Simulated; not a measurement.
# PdSn3, HSE06: a self-consistent calculation at fixed positions

Program: an electronic-structure code (development build), plane waves with its own PAW datasets. The cell is a known structure type with other elements put in, then strained and with its atoms displaced. It was generated, and needn't be a real material.

## Input

Lengths are in Å, energies in eV and positions fractional. Keys for the starting density, mixing and convergence are left out.

```yaml
crystal:
  lattice:
    - [4.48527, -0.040012, 0.035951]
    - [-0.040012, 4.52588, -0.031525]
    - [0.035951, -0.031525, 4.372294]
  atoms:
    - { symbol: Pd, position: [0.016711, 0.019317, 0.003724], spin: 1.0 }
    - { symbol: Sn, position: [0.97724, 0.494529, 0.498718] }
    - { symbol: Sn, position: [0.49691, 0.981962, 0.494968] }
    - { symbol: Sn, position: [0.512761, 0.492525, 0.012722] }
kpoints:
  mp_grid: { grid: [2, 2, 3], shift: [0, 0, 0] }
magnetization:
  spin_polarized: true
scf:
  occupations: { method: fermi_dirac, width: 0.0795 }
hamiltonian:
  pseudopotentials: { kind: paw }
  xc: hse06
basis:
  ecutwfc: 420
```

## Result

The hybrid ran on the mesh above. Its free energy and density were then corrected to a 4×4×4 mesh, by adding the change that a PBE run showed between the two meshes.

- Free energy: -25060.3853 eV per cell, -6265.0963 eV per atom (its zero depends on the PAW datasets)
- Valence electrons: 60
- k-points at the start of the run: 8
- Spin: collinear, with every site's spin moment under 0.01 μB

Electrons near each atom are the smooth valence density's integral over a sphere (radii in Å: Pd 1.40, Sn 1.40). The spheres may overlap, only waves up to 11 Å⁻¹ are summed, and the values aren't ionic charges.

| Atom | Electrons |
|---|---|
| Pd 1 | 17.21 |
| Sn 2 | 12.21 |
| Sn 3 | 12.20 |
| Sn 4 | 12.22 |

Long-wave Fourier components of the smooth valence density, as its integral over the cell times exp(-iG·r), in electrons:

| h k l | d, Å | Re | Im |
|---|---|---|---|
| 0 1 0 | 4.525 | 3.91 | -1.46 |
| 1 0 0 | 4.484 | 3.92 | 0.61 |
| 0 0 1 | 4.372 | 4.03 | -1.60 |
| 1 -1 0 | 3.214 | 3.80 | -1.01 |
| 0 1 -1 | 3.166 | 3.78 | -2.76 |
| 1 1 0 | 3.158 | 3.63 | -5.65 |
| 1 0 1 | 3.156 | 3.83 | -1.07 |
| 0 1 1 | 3.122 | 3.67 | -2.34 |
| 1 0 -1 | 3.105 | 3.73 | -2.22 |
| 1 -1 1 | 2.616 | 31.6 | -1.15 |
| 1 -1 -1 | 2.563 | 31.0 | -0.08 |
| 1 1 1 | 2.562 | 30.6 | -0.90 |
| 1 1 -1 | 2.558 | 30.7 | 0.14 |
| 0 2 0 | 2.263 | 26.6 | 0.22 |

This state isn't known to be the ground state.
